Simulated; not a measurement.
# NH3, PBEsol: a self-consistent calculation at fixed positions

Program: an electronic-structure code (development build), plane waves with its own PAW datasets. The system is an isolated atom, molecule or cluster in a periodic box.

## Input

Lengths are in Å, energies in eV and positions fractional. Keys for the starting density, mixing and convergence are left out.

```yaml
crystal:
  lattice:
    - [11.311061, 0.0, 0.0]
    - [0.0, 10.277934, 0.0]
    - [0.0, 0.0, 10.865783]
  atoms:
    - { symbol: "N", position: [0.484557339, 0.470301457, 0.513038572], spin: 1.0 }
    - { symbol: H, position: [0.43362152, 0.529698543, 0.569209278], spin: 0.0 }
    - { symbol: H, position: [0.486840528, 0.513657364, 0.430790722], spin: 0.0 }
    - { symbol: H, position: [0.56637848, 0.475843637, 0.550309829], spin: 0.0 }
kpoints:
  mp_grid: { grid: [1, 1, 1], shift: [0.0, 0.0, 0.0] }
magnetization:
  spin_polarized: true
scf:
  occupations: { method: gaussian, width: 0.0787 }
hamiltonian:
  pseudopotentials: { kind: paw }
  xc: pbesol
basis:
  ecutwfc: 420
total_charge: 1
```

## Result

- Free energy: -417.4381 eV per cell, -104.3595 eV per atom (its zero depends on the PAW datasets)
- Energy extrapolated to zero smearing: -417.4381 eV per cell
- Valence electrons: 7
- k-points at the start of the run: 1
- Spin: collinear
- Total spin moment of the cell: about 1.0 μB

Electrons near each atom are the smooth valence density's integral over a sphere (radii in Å: N 1.02, H 0.66). The spheres may overlap, only waves up to 11 Å⁻¹ are summed, and the values aren't ionic charges. The spin moments are the program's own, from other spheres that don't overlap.

| Atom | Electrons | Spin moment, μB |
|---|---|---|
| N 1 | 5.15 | 0.25 |
| H 2 | 0.88 | 0.00 |
| H 3 | 0.95 | 0.00 |
| H 4 | 0.93 | 0.00 |

Long-wave Fourier components of the smooth valence density, as its integral over the cell times exp(-iG·r), in electrons:

| h k l | d, Å | Re | Im |
|---|---|---|---|
| 1 0 0 | 11.311 | -6.68 | -0.51 |
| 0 0 1 | 10.866 | -6.64 | 0.60 |
| 0 1 0 | 10.278 | -6.69 | -0.79 |
| 1 0 1 | 7.836 | 6.38 | -0.07 |
| 1 0 -1 | 7.836 | 6.29 | 1.03 |
| 1 1 0 | 7.607 | 6.40 | 1.26 |
| 1 -1 0 | 7.607 | 6.37 | -0.28 |
| 0 1 1 | 7.467 | 6.41 | 0.20 |
| 0 1 -1 | 7.467 | 6.27 | 1.34 |
| 1 1 1 | 6.231 | -6.18 | -0.67 |
| 1 1 -1 | 6.231 | -5.95 | -1.74 |
| 1 -1 1 | 6.231 | -6.02 | 0.79 |
| 1 -1 -1 | 6.231 | -6.08 | -0.22 |
| 2 0 0 | 5.655 | 5.82 | 0.93 |

This state isn't known to be the ground state.
